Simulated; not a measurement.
# Si2Ru2Zr2, PBE: a self-consistent calculation at fixed positions

Program: an electronic-structure code (development build), plane waves with its own PAW datasets. The cell is a known structure type with other elements put in, at an estimated volume. It was generated, and needn't be a real material.

## Input

Lengths are in Å, energies in eV and positions fractional. Keys for the starting density, mixing and convergence are left out.

```yaml
crystal:
  lattice:
    - [3.372679, 0.0, 0.0]
    - [0.0, 3.372679, 0.0]
    - [0.0, 0.0, 7.780243]
  atoms:
    - { symbol: Si, position: [0.0, 0.0, 0.0] }
    - { symbol: Si, position: [0.5, 0.5, 0.0] }
    - { symbol: Ru, position: [0.5, 0.0, 0.6219] }
    - { symbol: Ru, position: [0.0, 0.5, 0.3781] }
    - { symbol: Zr, position: [0.5, 0.0, 0.2574] }
    - { symbol: Zr, position: [0.0, 0.5, 0.7426] }
kpoints:
  mp_grid: { grid: [5, 5, 3], shift: [0.5, 0.5, 0.0] }
magnetization:
  spin_polarized: false
scf:
  occupations: { method: fermi_dirac, width: 0.0107 }
  lower_state_search: "off"
hamiltonian:
  pseudopotentials: { kind: paw }
  xc: pbe
basis:
  ecutwfc: 420
```

## Result

- Free energy: -21394.6081 eV per cell, -3565.7680 eV per atom (its zero depends on the PAW datasets)
- Energy extrapolated to zero smearing: -21394.6052 eV per cell
- Valence electrons: 64
- k-points at the start of the run: 12
- Spin: not polarised

Electrons near each atom are the smooth valence density's integral over a sphere (radii in Å: Si 1.40, Ru 1.40, Zr 1.40). The spheres may overlap, only waves up to 11 Å⁻¹ are summed, and the values aren't ionic charges.

| Atom | Electrons |
|---|---|
| Si 1 | 4.06 |
| Si 2 | 4.06 |
| Ru 3 | 15.38 |
| Ru 4 | 15.38 |
| Zr 5 | 10.74 |
| Zr 6 | 10.74 |

Long-wave Fourier components of the smooth valence density, as the integral over the cell of the density times exp(-iG·r), in electrons:

| h k l | d, Å | Re | Im |
|---|---|---|---|
| 0 0 1 | 7.780 | -15.6 | 0.00 |
| 0 0 2 | 3.890 | -10.7 | 0.00 |
| 0 1 1 | 3.094 | 0.00 | 1.42 |
| 0 1 -1 | 3.094 | 0.00 | -1.42 |
| 1 0 1 | 3.094 | 0.00 | -1.42 |
| 1 0 -1 | 3.094 | 0.00 | 1.42 |
| 0 0 3 | 2.593 | 13.8 | 0.00 |
| 0 1 2 | 2.548 | 0.00 | -15.5 |
| 0 1 -2 | 2.548 | 0.00 | 15.5 |
| 1 0 2 | 2.548 | 0.00 | 15.5 |
| 1 0 -2 | 2.548 | 0.00 | -15.5 |
| 1 1 0 | 2.385 | -22.9 | 0.00 |
| 1 -1 0 | 2.385 | -22.9 | 0.00 |
| 1 1 1 | 2.280 | 11.1 | 0.00 |

This state isn't known to be the ground state.
